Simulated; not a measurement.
# TeNi3C6, r2SCAN: a self-consistent calculation at fixed positions

Program: an electronic-structure code (development build), plane waves with its own PAW datasets. The cell is a known structure type with other elements put in, at an estimated volume. It was generated, and needn't be a real material.

## Input

Lengths are in Å, energies in eV and positions fractional. Keys for the starting density, mixing and convergence are left out.

```yaml
crystal:
  lattice:
    - [2.548283, 4.413752, 0.0]
    - [-2.548283, 4.413752, 0.0]
    - [-2.548283, 1.471247, 4.5781]
  atoms:
    - { symbol: Te, position: [0.70847, 0.58306, 0.12551] }
    - { symbol: Ni, position: [0.50655, 0.9869, 0.51975] }
    - { symbol: Ni, position: [0.2144, 0.5712, 0.6432] }
    - { symbol: Ni, position: [0.01272, 0.97456, 0.03806] }
    - { symbol: C, position: [0.9143, 0.4711, 0.8535] }
    - { symbol: C, position: [0.6146, 0.0608, 0.8535] }
    - { symbol: C, position: [0.3246, 0.7611, 0.8535] }
    - { symbol: C, position: [0.4383, 0.7511, 0.3359] }
    - { symbol: C, position: [0.8106, 0.1024, 0.3359] }
    - { symbol: C, position: [0.087, 0.4747, 0.3359] }
kpoints:
  mp_grid: { grid: [4, 5, 4], shift: [0.0, 0.0, 0.5] }
magnetization:
  spin_polarized: false
scf:
  occupations: { method: fermi_dirac, width: 0.0634 }
  lower_state_search: "off"
hamiltonian:
  pseudopotentials: { kind: paw }
  xc: r2scan
basis:
  ecutwfc: 500
```

## Result

- Free energy: -26018.6734 eV per cell, -2601.8673 eV per atom (its zero depends on the PAW datasets)
- Energy extrapolated to zero smearing: -26018.6404 eV per cell
- Valence electrons: 94
- k-points at the start of the run: 40
- Spin: not polarised

Electrons near each atom are the smooth valence density's integral over a sphere (radii in Å: Te 1.40, Ni 1.38, C 1.06). The spheres may overlap, only waves up to 11 Å⁻¹ are summed, and the values aren't ionic charges.

| Atom | Electrons |
|---|---|
| Te 1 | 15.81 |
| Ni 2 | 18.17 |
| Ni 3 | 18.07 |
| Ni 4 | 18.35 |
| C 5 | 3.76 |
| C 6 | 3.76 |
| C 7 | 3.76 |
| C 8 | 3.77 |
| C 9 | 3.77 |
| C 10 | 3.77 |

Long-wave Fourier components of the smooth valence density, as its integral over the cell times exp(-iG·r), in electrons:

| h k l | d, Å | Re | Im |
|---|---|---|---|
| 0 0 1 | 4.578 | -0.59 | 1.32 |
| 0 1 1 | 4.202 | 0.24 | -3.33 |
| 1 0 0 | 4.202 | 0.23 | -3.36 |
| 1 1 0 | 4.202 | 0.23 | 3.36 |
| 0 1 0 | 3.713 | 6.13 | 17.2 |
| 1 0 -1 | 3.713 | 6.12 | 17.2 |
| 1 1 1 | 3.713 | 6.12 | -17.2 |
| 1 1 -1 | 2.710 | 36.0 | -10.5 |
| 0 1 2 | 2.710 | 36.0 | 10.5 |
| 1 0 1 | 2.710 | 36.0 | 10.5 |
| 1 -1 -1 | 2.548 | 39.9 | -0.12 |
| 1 2 1 | 2.548 | 39.9 | -0.13 |
| 2 1 0 | 2.548 | 39.9 | 0.12 |
| 0 1 -1 | 2.332 | 3.23 | 5.38 |

This state isn't known to be the ground state.
